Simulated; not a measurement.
# Ba4S4, r2SCAN: a self-consistent calculation at fixed positions

Program: an electronic-structure code (development build), plane waves with its own PAW datasets. The cell is a known structure type with other elements put in, then strained and with its atoms displaced. It was generated, and needn't be a real material.

## Input

Lengths are in Å, energies in eV and positions fractional. Keys for the starting density, mixing and convergence are left out.

```yaml
crystal:
  lattice:
    - [-3.897798, 4.081665, 3.622944]
    - [4.01962, -4.062424, 3.740399]
    - [3.992256, 4.156882, -3.600913]
  atoms:
    - { symbol: Ba, position: [0.770354, 0.253634, 0.49764] }
    - { symbol: Ba, position: [0.236509, 0.743634, 0.523594] }
    - { symbol: Ba, position: [0.255104, 0.227877, 0.023159] }
    - { symbol: Ba, position: [0.71087, 0.743812, 0.967933] }
    - { symbol: S, position: [0.686882, 0.190171, 0.866439] }
    - { symbol: S, position: [0.158023, 0.324642, 0.501167] }
    - { symbol: S, position: [0.296098, 0.815207, 0.120579] }
    - { symbol: S, position: [0.814996, 0.702617, 0.529658] }
kpoints:
  mp_grid: { grid: [3, 3, 3], shift: [0.5, 0.0, 0.0] }
magnetization:
  spin_polarized: false
scf:
  occupations: { method: fermi_dirac, width: 0.0234 }
  lower_state_search: "off"
hamiltonian:
  pseudopotentials: { kind: paw }
  xc: r2scan
basis:
  ecutwfc: 500
```

## Result

- Free energy: -27495.1132 eV per cell, -3436.8892 eV per atom (its zero depends on the PAW datasets)
- Energy extrapolated to zero smearing: -27495.1132 eV per cell
- Valence electrons: 64
- k-points at the start of the run: 14
- Spin: not polarised

Electrons near each atom are the smooth valence density's integral over a sphere (radii in Å: Ba 1.40, S 1.32). The spheres may overlap, only waves up to 11 Å⁻¹ are summed, and the values aren't ionic charges.

| Atom | Electrons |
|---|---|
| Ba 1 | 7.62 |
| Ba 2 | 7.54 |
| Ba 3 | 7.31 |
| Ba 4 | 7.31 |
| S 5 | 5.36 |
| S 6 | 5.58 |
| S 7 | 5.32 |
| S 8 | 5.40 |

Long-wave Fourier components of the smooth valence density, as its integral over the cell times exp(-iG·r), in electrons:

| h k l | d, Å | Re | Im |
|---|---|---|---|
| 0 0 1 | 5.809 | -3.47 | 2.63 |
| 1 -1 0 | 5.676 | -4.28 | 1.01 |
| 0 1 0 | 5.512 | 0.38 | 0.31 |
| 1 0 0 | 5.501 | 0.93 | 0.02 |
| 0 1 -1 | 5.476 | 5.18 | 0.60 |
| 1 0 -1 | 5.330 | -1.49 | -0.75 |
| 1 -1 1 | 4.118 | 9.93 | -1.58 |
| 1 -1 -1 | 4.003 | 9.78 | -1.40 |
| 1 1 -1 | 3.680 | -3.71 | -1.39 |
| 1 0 1 | 3.330 | -12.1 | -0.80 |
| 0 1 1 | 3.302 | 6.33 | -0.24 |
| 0 1 -2 | 3.278 | -7.71 | 0.04 |
| 1 -2 1 | 3.269 | 11.1 | 1.17 |
| 1 -2 0 | 3.247 | -6.89 | -1.93 |

This state isn't known to be the ground state.
